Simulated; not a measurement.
# NaHoTl2, r2SCAN: a self-consistent calculation at fixed positions

Program: an electronic-structure code (development build), plane waves with its own PAW datasets. The cell is a known structure type with other elements put in, at an estimated volume. It was generated, and needn't be a real material.

## Input

Lengths are in Å, energies in eV and positions fractional. Keys for the starting density, mixing and convergence are left out.

```yaml
crystal:
  lattice:
    - [2.093823, 3.626606, 0.0]
    - [-2.093823, 3.626606, 0.0]
    - [0.0, -2.417734, 7.147324]
  atoms:
    - { symbol: Na, position: [0.0, 0.0, 0.0] }
    - { symbol: Ho, position: [0.5, 0.5, 0.5] }
    - { symbol: Tl, position: [0.24238, 0.24238, 0.72714] }
    - { symbol: Tl, position: [0.75762, 0.75762, 0.27286] }
kpoints:
  mp_grid: { grid: [5, 5, 3], shift: [0.5, 0.5, 0.5] }
magnetization:
  spin_polarized: false
scf:
  occupations: { method: fermi_dirac, width: 0.0167 }
  lower_state_search: standard
hamiltonian:
  pseudopotentials: { kind: paw }
  xc: r2scan
basis:
  ecutwfc: 500
```

## Result

- Free energy: -35733.1885 eV per cell, -8933.2971 eV per atom (its zero depends on the PAW datasets)
- Energy extrapolated to zero smearing: -35733.1714 eV per cell
- Valence electrons: 56
- k-points at the start of the run: 24
- Spin: not polarised

Electrons near each atom are the smooth valence density's integral over a sphere (radii in Å: Na 1.40, Ho 1.40, Tl 1.40). The spheres may overlap, only waves up to 11 Å⁻¹ are summed, and the values aren't ionic charges.

| Atom | Electrons |
|---|---|
| Na 1 | 8.32 |
| Ho 2 | 19.06 |
| Tl 3 | 11.43 |
| Tl 4 | 11.43 |

Long-wave Fourier components of the smooth valence density, as its integral over the cell times exp(-iG·r), in electrons:

| h k l | d, Å | Re | Im |
|---|---|---|---|
| 0 0 1 | 7.147 | -14.0 | 0.00 |
| 1 1 -1 | 3.576 | -7.13 | 0.00 |
| 0 1 0 | 3.576 | -7.13 | 0.00 |
| 1 0 0 | 3.576 | -7.13 | 0.00 |
| 0 0 2 | 3.574 | 6.54 | 0.00 |
| 1 1 0 | 3.435 | 6.01 | 0.00 |
| 0 1 -1 | 3.435 | 6.02 | 0.00 |
| 1 0 -1 | 3.435 | 6.02 | 0.00 |
| 0 1 1 | 3.004 | 33.6 | 0.00 |
| 1 1 -2 | 3.004 | 33.6 | 0.00 |
| 1 0 1 | 3.004 | 33.6 | 0.00 |
| 0 1 -2 | 2.769 | -3.42 | 0.00 |
| 1 1 1 | 2.769 | -3.41 | 0.00 |
| 1 0 -2 | 2.769 | -3.42 | 0.00 |

This state isn't known to be the ground state.
